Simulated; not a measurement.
# Pb4O4H4I4, r2SCAN: a self-consistent calculation at fixed positions

Program: an electronic-structure code (development build), plane waves with its own PAW datasets. The cell is strained, with displaced atoms. It was generated, and needn't be a real material.

## Input

Lengths are in Å, energies in eV and positions fractional. Keys for the starting density, mixing and convergence are left out.

```yaml
crystal:
  lattice:
    - [7.605712, -0.022026, 0.01855]
    - [-0.011853, 4.128978, -0.026055]
    - [0.024827, -0.0648, 10.454789]
  atoms:
    - { symbol: Pb, position: [0.811214, 0.249022, 0.57587] }
    - { symbol: Pb, position: [0.695131, 0.748903, 0.085457] }
    - { symbol: Pb, position: [0.327927, 0.23293, 0.923022] }
    - { symbol: Pb, position: [0.205853, 0.741976, 0.421571] }
    - { symbol: O, position: [0.89117, 0.749223, 0.47737] }
    - { symbol: O, position: [0.629779, 0.258435, 0.967781] }
    - { symbol: O, position: [0.37462, 0.766765, 0.026213] }
    - { symbol: O, position: [0.122003, 0.246681, 0.533932] }
    - { symbol: H, position: [0.767229, 0.729324, 0.408034] }
    - { symbol: H, position: [0.7167, 0.223662, 0.903114] }
    - { symbol: H, position: [0.249428, 0.725843, 0.100916] }
    - { symbol: H, position: [0.231137, 0.258957, 0.598015] }
    - { symbol: I, position: [0.535161, 0.240178, 0.31438] }
    - { symbol: I, position: [0.964162, 0.744067, 0.81115] }
    - { symbol: I, position: [0.076439, 0.263815, 0.179884] }
    - { symbol: I, position: [0.446955, 0.753133, 0.669691] }
kpoints:
  mp_grid: { grid: [3, 4, 2], shift: [0.0, 0.5, 0.0] }
magnetization:
  spin_polarized: false
scf:
  occupations: { method: fermi_dirac }
  lower_state_search: "off"
hamiltonian:
  pseudopotentials: { kind: paw }
  xc: r2scan
basis:
  ecutwfc: 500
```

## Result

- Free energy: -80137.4058 eV per cell, -5008.5879 eV per atom (its zero depends on the PAW datasets)
- Energy extrapolated to zero smearing: -80137.4058 eV per cell
- Valence electrons: 152
- k-points at the start of the run: 12
- Spin: not polarised

Electrons near each atom are the smooth valence density's integral over a sphere (radii in Å: Pb 1.40, O 0.95, H 0.66, I 1.40). The spheres may overlap, only waves up to 11 Å⁻¹ are summed, and the values aren't ionic charges.

| Atom | Electrons |
|---|---|
| Pb 1 | 11.85 |
| Pb 2 | 11.79 |
| Pb 3 | 11.89 |
| Pb 4 | 11.84 |
| O 5 | 5.67 |
| O 6 | 5.87 |
| O 7 | 5.66 |
| O 8 | 5.75 |
| H 9 | 0.65 |
| H 10 | 1.09 |
| H 11 | 0.60 |
| H 12 | 0.83 |
| I 13 | 15.13 |
| I 14 | 15.12 |
| I 15 | 15.14 |
| I 16 | 15.14 |

Long-wave Fourier components of the smooth valence density, as the integral over the cell of the density times exp(-iG·r), in electrons:

| h k l | d, Å | Re | Im |
|---|---|---|---|
| 0 0 1 | 10.454 | -1.60 | -0.43 |
| 1 0 0 | 7.606 | -2.20 | -5.40 |
| 1 0 1 | 6.164 | -9.83 | 2.85 |
| 1 0 -1 | 6.136 | -5.66 | -2.24 |
| 0 0 2 | 5.227 | 9.05 | -3.57 |
| 1 0 2 | 4.317 | 9.68 | 0.22 |
| 1 0 -2 | 4.298 | -12.0 | 2.75 |
| 0 1 0 | 4.129 | 0.21 | 0.06 |
| 0 1 -1 | 3.857 | 21.9 | -2.69 |
| 0 1 1 | 3.824 | -21.0 | -1.12 |
| 2 0 0 | 3.803 | 10.2 | 0.61 |
| 1 -1 0 | 3.637 | -2.47 | -2.41 |
| 1 1 0 | 3.620 | -3.41 | 1.50 |
| 2 0 1 | 3.579 | -32.7 | 0.22 |

This state isn't known to be the ground state.
